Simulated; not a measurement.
# Cs4Si2P4, revPBE: a self-consistent calculation at fixed positions

Program: an electronic-structure code (development build), plane waves with its own PAW datasets. The cell matches entry 1008522 of the Crystallography Open Database, at 1.043 times its volume per atom.

## Input

Lengths are in Å, energies in eV and positions fractional. Keys for the starting density, mixing and convergence are left out.

```yaml
crystal:
  lattice:
    - [-7.16330338, 3.78371699, 3.14177304]
    - [7.16330338, -3.78371699, 3.14177304]
    - [7.16330338, 3.78371699, -3.14177304]
  atoms:
    - { symbol: Cs, position: [0.3364, 0.3511, 0.6875] }
    - { symbol: Cs, position: [0.6636, 0.6489, 0.3125] }
    - { symbol: Cs, position: [0.1636, 0.8511, 0.0147] }
    - { symbol: Cs, position: [0.8364, 0.1489, 0.9853] }
    - { symbol: Si, position: [0.25, 0.75, 0.5] }
    - { symbol: Si, position: [0.75, 0.25, 0.5] }
    - { symbol: P, position: [0.348, 0.0873, 0.4353] }
    - { symbol: P, position: [0.652, 0.9127, 0.5647] }
    - { symbol: P, position: [0.152, 0.5873, 0.7393] }
    - { symbol: P, position: [0.848, 0.4127, 0.2607] }
kpoints:
  mp_grid: { grid: [4, 3, 3], shift: [0.0, 0.5, 0.0] }
magnetization:
  spin_polarized: false
scf:
  occupations: { method: fermi_dirac }
  lower_state_search: "off"
hamiltonian:
  pseudopotentials: { kind: paw }
  xc: revpbe
basis:
  ecutwfc: 420
```

## Result

- Free energy: -27023.4817 eV per cell, -2702.3482 eV per atom (its zero depends on the PAW datasets)
- Energy extrapolated to zero smearing: -27023.4815 eV per cell
- Valence electrons: 64
- k-points at the start of the run: 19
- Spin: not polarised

Electrons near each atom are the smooth valence density's integral over a sphere (radii in Å: Cs 1.40, Si 1.40, P 1.39). The spheres may overlap, only waves up to 11 Å⁻¹ are summed, and the values aren't ionic charges.

| Atom | Electrons |
|---|---|
| Cs 1 | 6.71 |
| Cs 2 | 6.71 |
| Cs 3 | 6.71 |
| Cs 4 | 6.71 |
| Si 5 | 3.57 |
| Si 6 | 3.57 |
| P 7 | 4.57 |
| P 8 | 4.57 |
| P 9 | 4.57 |
| P 10 | 4.57 |

Long-wave Fourier components of the smooth valence density, as its integral over the cell times exp(-iG·r), in electrons:

| h k l | d, Å | Re | Im |
|---|---|---|---|
| 1 -1 -1 | 7.163 | 5.90 | 0.00 |
| 0 0 1 | 6.691 | -6.03 | 0.00 |
| 1 -1 0 | 6.691 | -6.03 | 0.00 |
| 1 -1 -2 | 4.039 | -12.3 | 0.00 |
| 2 -2 -1 | 4.039 | -12.3 | 0.00 |
| 1 0 -2 | 4.007 | 6.55 | 0.00 |
| 1 -2 0 | 4.007 | -6.55 | 0.00 |
| 2 -1 -1 | 4.007 | -6.55 | 0.00 |
| 0 1 1 | 4.007 | 6.55 | 0.00 |
| 1 -1 1 | 3.784 | -8.45 | 0.00 |
| 2 -2 -2 | 3.582 | -16.3 | 0.00 |
| 0 0 2 | 3.346 | 3.06 | 0.00 |
| 2 -2 0 | 3.346 | 3.06 | 0.00 |
| 1 -2 1 | 3.162 | -13.5 | 0.00 |

This state isn't known to be the ground state.
